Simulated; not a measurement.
# Tl3La, a composed functional: a self-consistent calculation at fixed positions

Program: an electronic-structure code (development build), plane waves with its own PAW datasets. The cell is a known structure type with other elements put in, at an estimated volume. It was generated, and needn't be a real material.

## Input

Lengths are in Å, energies in eV and positions fractional. Keys for the starting density, mixing and convergence are left out.

```yaml
crystal:
  lattice:
    - [4.869854, 0.0, 0.0]
    - [0.0, 4.869854, 0.0]
    - [0.0, 0.0, 4.869854]
  atoms:
    - { symbol: Tl, position: [0.0, 0.5, 0.5] }
    - { symbol: Tl, position: [0.5, 0.0, 0.5] }
    - { symbol: Tl, position: [0.5, 0.5, 0.0] }
    - { symbol: La, position: [0.0, 0.0, 0.0] }
kpoints:
  mp_grid: { grid: [4, 4, 4], shift: [0.0, 0.0, 0.0] }
magnetization:
  spin_polarized: false
scf:
  occupations: { method: fermi_dirac }
  lower_state_search: "off"
hamiltonian:
  pseudopotentials: { kind: paw }
  xc: { exchange: r2scan, correlation: pbe }
basis:
  ecutwfc: 500
```

## Result

- Free energy: -40636.1038 eV per cell, -10159.0260 eV per atom (its zero depends on the PAW datasets)
- Energy extrapolated to zero smearing: -40636.0681 eV per cell
- Valence electrons: 50
- k-points at the start of the run: 10
- Spin: not polarised

Electrons near each atom are the smooth valence density's integral over a sphere (radii in Å: Tl 1.40, La 1.40). The spheres may overlap, only waves up to 11 Å⁻¹ are summed, and the values aren't ionic charges.

| Atom | Electrons |
|---|---|
| Tl 1 | 11.30 |
| Tl 2 | 11.30 |
| Tl 3 | 11.30 |
| La 4 | 8.17 |

Long-wave Fourier components of the smooth valence density, as its integral over the cell times exp(-iG·r), in electrons:

| h k l | d, Å | Re | Im |
|---|---|---|---|
| 0 0 1 | 4.870 | -2.88 | 0.00 |
| 0 1 0 | 4.870 | -2.88 | 0.00 |
| 1 0 0 | 4.870 | -2.88 | 0.00 |
| 0 1 1 | 3.443 | -3.14 | 0.00 |
| 0 1 -1 | 3.443 | -3.14 | 0.00 |
| 1 0 1 | 3.443 | -3.14 | 0.00 |
| 1 0 -1 | 3.443 | -3.14 | 0.00 |
| 1 1 0 | 3.443 | -3.14 | 0.00 |
| 1 -1 0 | 3.443 | -3.14 | 0.00 |
| 1 1 1 | 2.812 | 22.7 | 0.00 |
| 1 1 -1 | 2.812 | 22.7 | 0.00 |
| 1 -1 1 | 2.812 | 22.7 | 0.00 |
| 1 -1 -1 | 2.812 | 22.7 | 0.00 |
| 0 0 2 | 2.435 | 18.5 | 0.00 |

This state isn't known to be the ground state.
